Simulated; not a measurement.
# S2, PBE: a self-consistent calculation at fixed positions

Program: an electronic-structure code (development build), plane waves with its own PAW datasets. The system is an isolated atom, molecule or cluster in a periodic box.

## Input

Lengths are in Å, energies in eV and positions fractional. Keys for the starting density, mixing and convergence are left out.

```yaml
crystal:
  lattice:
    - [10.330575, 0.0, 0.0]
    - [0.0, 7.498172, 0.0]
    - [0.0, 0.0, 6.804355]
  atoms:
    - { symbol: S, position: [0.480874, 0.080438, 0.081576] }
    - { symbol: S, position: [0.570248, 0.894181, 0.927508] }
kpoints:
  mp_grid: { grid: [1, 1, 1], shift: [0.0, 0.0, 0.0] }
magnetization:
  spin_polarized: false
scf:
  occupations: { method: fermi_dirac }
  lower_state_search: "off"
hamiltonian:
  pseudopotentials: { kind: paw }
  xc: pbe
basis:
  ecutwfc: 420
```

## Result

- Free energy: -1802.5914 eV per cell, -901.2957 eV per atom (its zero depends on the PAW datasets)
- Energy extrapolated to zero smearing: -1802.4528 eV per cell
- Valence electrons: 12
- k-points at the start of the run: 1
- Spin: not polarised

Electrons near each atom are the smooth valence density's integral over a sphere (radii in Å: S 1.32). The spheres may overlap, only waves up to 11 Å⁻¹ are summed, and the values aren't ionic charges.

| Atom | Electrons |
|---|---|
| S 1 | 5.22 |
| S 2 | 5.22 |

Long-wave Fourier components of the smooth valence density, as its integral over the cell times exp(-iG·r), in electrons:

| h k l | d, Å | Re | Im |
|---|---|---|---|
| 1 0 0 | 10.331 | -10.6 | 1.71 |
| 0 1 0 | 7.498 | 8.67 | 0.69 |
| 0 0 1 | 6.804 | 8.94 | -0.26 |
| 1 1 0 | 6.068 | -9.15 | 0.74 |
| 1 -1 0 | 6.068 | -6.14 | 1.50 |
| 1 0 1 | 5.683 | -8.97 | 1.72 |
| 1 0 -1 | 5.683 | -6.75 | 0.90 |
| 2 0 0 | 5.165 | 7.16 | -2.38 |
| 0 1 1 | 5.039 | 4.29 | 0.22 |
| 0 1 -1 | 5.039 | 8.61 | 0.94 |
| 1 1 1 | 4.529 | -5.75 | 0.63 |
| 1 1 -1 | 4.529 | -7.94 | 0.42 |
| 1 -1 1 | 4.529 | -7.25 | 2.00 |
| 1 -1 -1 | 4.529 | -1.81 | 0.39 |

This state isn't known to be the ground state.
